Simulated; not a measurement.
# Au2Rb2Br6, PBE: a self-consistent calculation at fixed positions

Program: an electronic-structure code (development build), plane waves with its own PAW datasets. The cell is a known structure type with other elements put in, at an estimated volume. It was generated, and needn't be a real material.

## Input

Lengths are in Å, energies in eV and positions fractional. Keys for the starting density, mixing and convergence are left out.

```yaml
crystal:
  lattice:
    - [3.179133, 3.739514, 5.56487]
    - [3.179133, -3.739514, 5.56487]
    - [8.226741, 0.0, 0.0]
  atoms:
    - { symbol: Au, position: [0.0, 0.0, 0.0] }
    - { symbol: Au, position: [0.5, 0.5, 0.5] }
    - { symbol: Rb, position: [0.7328, 0.7328, 0.7643] }
    - { symbol: Rb, position: [0.2672, 0.2672, 0.2357] }
    - { symbol: Br, position: [0.27012, 0.80132, 0.18228] }
    - { symbol: Br, position: [0.19868, 0.72988, 0.81772] }
    - { symbol: Br, position: [0.72988, 0.19868, 0.81772] }
    - { symbol: Br, position: [0.80132, 0.27012, 0.18228] }
    - { symbol: Br, position: [0.71716, 0.71716, 0.35074] }
    - { symbol: Br, position: [0.28284, 0.28284, 0.64926] }
kpoints:
  mp_grid: { grid: [3, 3, 3], shift: [0.5, 0.5, 0.5] }
magnetization:
  spin_polarized: false
scf:
  occupations: { method: fermi_dirac }
  lower_state_search: "off"
hamiltonian:
  pseudopotentials: { kind: paw }
  xc: pbe
basis:
  ecutwfc: 420
```

## Result

- Free energy: -49541.1075 eV per cell, -4954.1107 eV per atom (its zero depends on the PAW datasets)
- Energy extrapolated to zero smearing: -49541.1051 eV per cell
- Valence electrons: 98
- k-points at the start of the run: 10
- Spin: not polarised

Electrons near each atom are the smooth valence density's integral over a sphere (radii in Å: Au 1.40, Rb 1.40, Br 1.40). The spheres may overlap, only waves up to 11 Å⁻¹ are summed, and the values aren't ionic charges.

| Atom | Electrons |
|---|---|
| Au 1 | 17.85 |
| Au 2 | 17.81 |
| Rb 3 | 7.43 |
| Rb 4 | 7.43 |
| Br 5 | 6.07 |
| Br 6 | 6.07 |
| Br 7 | 6.07 |
| Br 8 | 6.07 |
| Br 9 | 6.13 |
| Br 10 | 6.13 |

Long-wave Fourier components of the smooth valence density, as its integral over the cell times exp(-iG·r), in electrons:

| h k l | d, Å | Re | Im |
|---|---|---|---|
| 0 0 1 | 7.143 | 4.09 | 0.00 |
| 0 1 0 | 6.208 | -1.80 | 0.00 |
| 1 0 0 | 6.208 | -1.80 | 0.00 |
| 1 1 1 | 6.093 | 3.69 | 0.00 |
| 1 1 0 | 5.565 | 28.7 | 0.00 |
| 0 1 1 | 5.499 | 29.1 | 0.00 |
| 1 0 1 | 5.499 | 29.1 | 0.00 |
| 0 1 -1 | 4.151 | 35.3 | 0.00 |
| 1 0 -1 | 4.151 | 35.3 | 0.00 |
| 1 1 2 | 4.057 | 29.6 | 0.00 |
| 1 -1 0 | 3.740 | 30.1 | 0.00 |
| 1 2 1 | 3.709 | 28.9 | 0.00 |
| 2 1 1 | 3.709 | 28.9 | 0.00 |
| 1 1 -1 | 3.607 | 15.0 | 0.00 |

This state isn't known to be the ground state.
